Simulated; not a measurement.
# Cs2Ba2Ge2, PBE: a self-consistent calculation at fixed positions

Program: an electronic-structure code (development build), plane waves with its own PAW datasets. The cell is a known structure type with other elements put in, at an estimated volume. It was generated, and needn't be a real material.

## Input

Lengths are in Å, energies in eV and positions fractional. Keys for the starting density, mixing and convergence are left out.

```yaml
crystal:
  lattice:
    - [5.03531, 0.0, 0.0]
    - [-2.517655, 4.360711, 0.0]
    - [0.0, 0.0, 10.067514]
  atoms:
    - { symbol: Cs, position: [0.3333, 0.6667, 0.25] }
    - { symbol: Cs, position: [0.6666, 0.3333, 0.75] }
    - { symbol: Ba, position: [0.0, 0.0, 0.0] }
    - { symbol: Ba, position: [0.0, 0.0, 0.5] }
    - { symbol: Ge, position: [0.3333, 0.6667, 0.75] }
    - { symbol: Ge, position: [0.6666, 0.3333, 0.25] }
kpoints:
  mp_grid: { grid: [4, 4, 2], shift: [0.0, 0.0, 0.5] }
magnetization:
  spin_polarized: false
scf:
  occupations: { method: cold, width: 0.0107 }
  lower_state_search: "off"
hamiltonian:
  pseudopotentials: { kind: paw }
  xc: pbe
basis:
  ecutwfc: 420
```

## Result

- Free energy: -31828.1905 eV per cell, -5304.6984 eV per atom (its zero depends on the PAW datasets)
- Energy extrapolated to zero smearing: -31828.1900 eV per cell
- Valence electrons: 66
- k-points at the start of the run: 7
- Spin: not polarised

Electrons near each atom are the smooth valence density's integral over a sphere (radii in Å: Cs 1.40, Ba 1.40, Ge 1.40). The spheres may overlap, only waves up to 11 Å⁻¹ are summed, and the values aren't ionic charges.

| Atom | Electrons |
|---|---|
| Cs 1 | 6.80 |
| Cs 2 | 6.80 |
| Ba 3 | 7.31 |
| Ba 4 | 7.31 |
| Ge 5 | 12.88 |
| Ge 6 | 12.88 |

Long-wave Fourier components of the smooth valence density, as its integral over the cell times exp(-iG·r), in electrons:

| h k l | d, Å | Re | Im |
|---|---|---|---|
| 0 0 2 | 5.034 | -23.4 | 0.00 |
| 0 1 0 | 4.361 | -5.39 | 0.00 |
| 1 0 0 | 4.361 | -5.40 | -0.01 |
| 1 -1 0 | 4.361 | -5.40 | -0.01 |
| 0 1 1 | 4.002 | -11.5 | 0.00 |
| 0 1 -1 | 4.002 | 11.5 | 0.00 |
| 1 0 1 | 4.002 | 11.5 | 0.00 |
| 1 0 -1 | 4.002 | -11.5 | 0.00 |
| 1 -1 1 | 4.002 | -11.5 | 0.00 |
| 1 -1 -1 | 4.002 | 11.5 | 0.00 |
| 0 1 2 | 3.296 | 21.6 | 0.00 |
| 0 1 -2 | 3.296 | 21.6 | 0.00 |
| 1 0 2 | 3.296 | 21.6 | 0.00 |
| 1 0 -2 | 3.296 | 21.6 | 0.00 |

This state isn't known to be the ground state.
